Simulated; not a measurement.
# Tl4S4, PBEsol: a self-consistent calculation at fixed positions

Program: an electronic-structure code (development build), plane waves with its own PAW datasets. The cell is a known structure type with other elements put in, then strained and with its atoms displaced. It was generated, and needn't be a real material.

## Input

Lengths are in Å, energies in eV and positions fractional. Keys for the starting density, mixing and convergence are left out.

```yaml
crystal:
  lattice:
    - [-3.773898, 3.740938, 3.584717]
    - [3.715386, -3.604662, 3.361545]
    - [4.029639, 3.860403, -3.428584]
  atoms:
    - { symbol: Tl, position: [0.226495, 0.236154, 0.970265] }
    - { symbol: Tl, position: [0.740653, 0.771216, 0.992427] }
    - { symbol: Tl, position: [0.787662, 0.286863, 0.530728] }
    - { symbol: Tl, position: [0.217149, 0.694751, 0.469889] }
    - { symbol: S, position: [0.671011, 0.160837, 0.875544] }
    - { symbol: S, position: [0.157976, 0.316304, 0.462053] }
    - { symbol: S, position: [0.307666, 0.820693, 0.162632] }
    - { symbol: S, position: [0.867602, 0.663346, 0.475729] }
kpoints:
  mp_grid: { grid: [4, 4, 3], shift: [0.5, 0.0, 0.5] }
magnetization:
  spin_polarized: false
scf:
  occupations: { method: fermi_dirac }
  lower_state_search: "off"
hamiltonian:
  pseudopotentials: { kind: paw }
  xc: pbesol
basis:
  ecutwfc: 420
```

## Result

- Free energy: -48721.4902 eV per cell, -6090.1863 eV per atom (its zero depends on the PAW datasets)
- Energy extrapolated to zero smearing: -48721.4814 eV per cell
- Valence electrons: 76
- k-points at the start of the run: 24
- Spin: not polarised

Electrons near each atom are the smooth valence density's integral over a sphere (radii in Å: Tl 1.40, S 1.32). The spheres may overlap, only waves up to 11 Å⁻¹ are summed, and the values aren't ionic charges.

| Atom | Electrons |
|---|---|
| Tl 1 | 11.15 |
| Tl 2 | 11.17 |
| Tl 3 | 11.37 |
| Tl 4 | 11.76 |
| S 5 | 5.10 |
| S 6 | 5.47 |
| S 7 | 5.16 |
| S 8 | 5.57 |

Long-wave Fourier components of the smooth valence density, as its integral over the cell times exp(-iG·r), in electrons:

| h k l | d, Å | Re | Im |
|---|---|---|---|
| 0 0 1 | 5.605 | -3.16 | -0.06 |
| 1 -1 0 | 5.241 | -5.46 | 3.40 |
| 1 0 0 | 5.228 | 7.13 | -0.69 |
| 1 0 -1 | 5.215 | -2.09 | 2.28 |
| 0 1 0 | 5.116 | -3.32 | -0.39 |
| 0 1 -1 | 5.019 | 3.70 | -1.22 |
| 1 -1 -1 | 3.865 | 26.4 | -0.48 |
| 1 -1 1 | 3.792 | 25.7 | 3.25 |
| 1 1 -1 | 3.470 | -17.8 | 0.11 |
| 1 0 1 | 3.162 | -13.4 | 0.33 |
| 0 1 1 | 3.157 | 17.2 | 0.93 |
| 1 0 -2 | 3.152 | 4.45 | 0.51 |
| 0 1 -2 | 3.088 | -7.03 | -0.42 |
| 2 -1 -1 | 3.062 | -9.40 | 1.58 |

This state isn't known to be the ground state.
